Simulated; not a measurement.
# Hg2Yb, r2SCAN0: a self-consistent calculation at fixed positions

Program: an electronic-structure code (development build), plane waves with its own PAW datasets. The cell is strained, with displaced atoms. It was generated, and needn't be a real material.

## Input

Lengths are in Å, energies in eV and positions fractional. Keys for the starting density, mixing and convergence are left out.

```yaml
crystal:
  lattice:
    - [2.372482, 4.218924, -0.090888]
    - [-2.394978, 4.231912, -0.048775]
    - [-0.030398, -0.058203, 3.612971]
  atoms:
    - { symbol: Hg, position: [0.268381, 0.43445, 0.457646] }
    - { symbol: Hg, position: [0.678431, 0.67478, 0.566909] }
    - { symbol: Yb, position: [0.030662, 0.018841, 0.018951] }
kpoints:
  mp_grid: { grid: [3, 3, 3], shift: [0, 0, 0] }
magnetization:
  spin_polarized: false
scf:
  occupations: { method: fermi_dirac }
hamiltonian:
  pseudopotentials: { kind: paw }
  xc: r2scan0
basis:
  ecutwfc: 500
```

## Result

The hybrid ran on the mesh above. Its free energy and density were then corrected to a 4×4×5 mesh, by adding the change that an r2SCAN run showed between the two meshes.

- Free energy: -41451.5339 eV per cell, -13817.1780 eV per atom (its zero depends on the PAW datasets)
- Valence electrons: 64
- k-points at the start of the run: 14
- Spin: not polarised

Electrons near each atom are the smooth valence density's integral over a sphere (radii in Å: Hg 1.40, Yb 1.40). The spheres may overlap, only waves up to 11 Å⁻¹ are summed, and the values aren't ionic charges.

| Atom | Electrons |
|---|---|
| Hg 1 | 18.80 |
| Hg 2 | 18.79 |
| Yb 3 | 22.09 |

Long-wave Fourier components of the smooth valence density, as the integral over the cell of the density times exp(-iG·r), in electrons:

| h k l | d, Å | Re | Im |
|---|---|---|---|
| 1 1 0 | 4.224 | 4.46 | -3.44 |
| 0 1 0 | 4.162 | -2.12 | 5.34 |
| 1 0 0 | 4.141 | 10.4 | -5.13 |
| 0 0 1 | 3.611 | -8.86 | -0.08 |
| 1 1 -1 | 2.790 | 18.5 | -3.31 |
| 1 0 -1 | 2.765 | 28.9 | 2.15 |
| 0 1 -1 | 2.729 | 35.9 | -5.54 |
| 0 1 1 | 2.726 | 24.7 | -7.93 |
| 1 1 1 | 2.701 | 30.1 | -10.6 |
| 1 0 1 | 2.681 | 13.3 | -4.87 |
| 1 2 0 | 2.431 | 29.6 | -15.4 |
| 2 1 0 | 2.418 | 32.2 | -7.08 |
| 1 -1 0 | 2.383 | 28.9 | 7.27 |
| 2 2 0 | 2.112 | 1.13 | -4.04 |

This state isn't known to be the ground state.
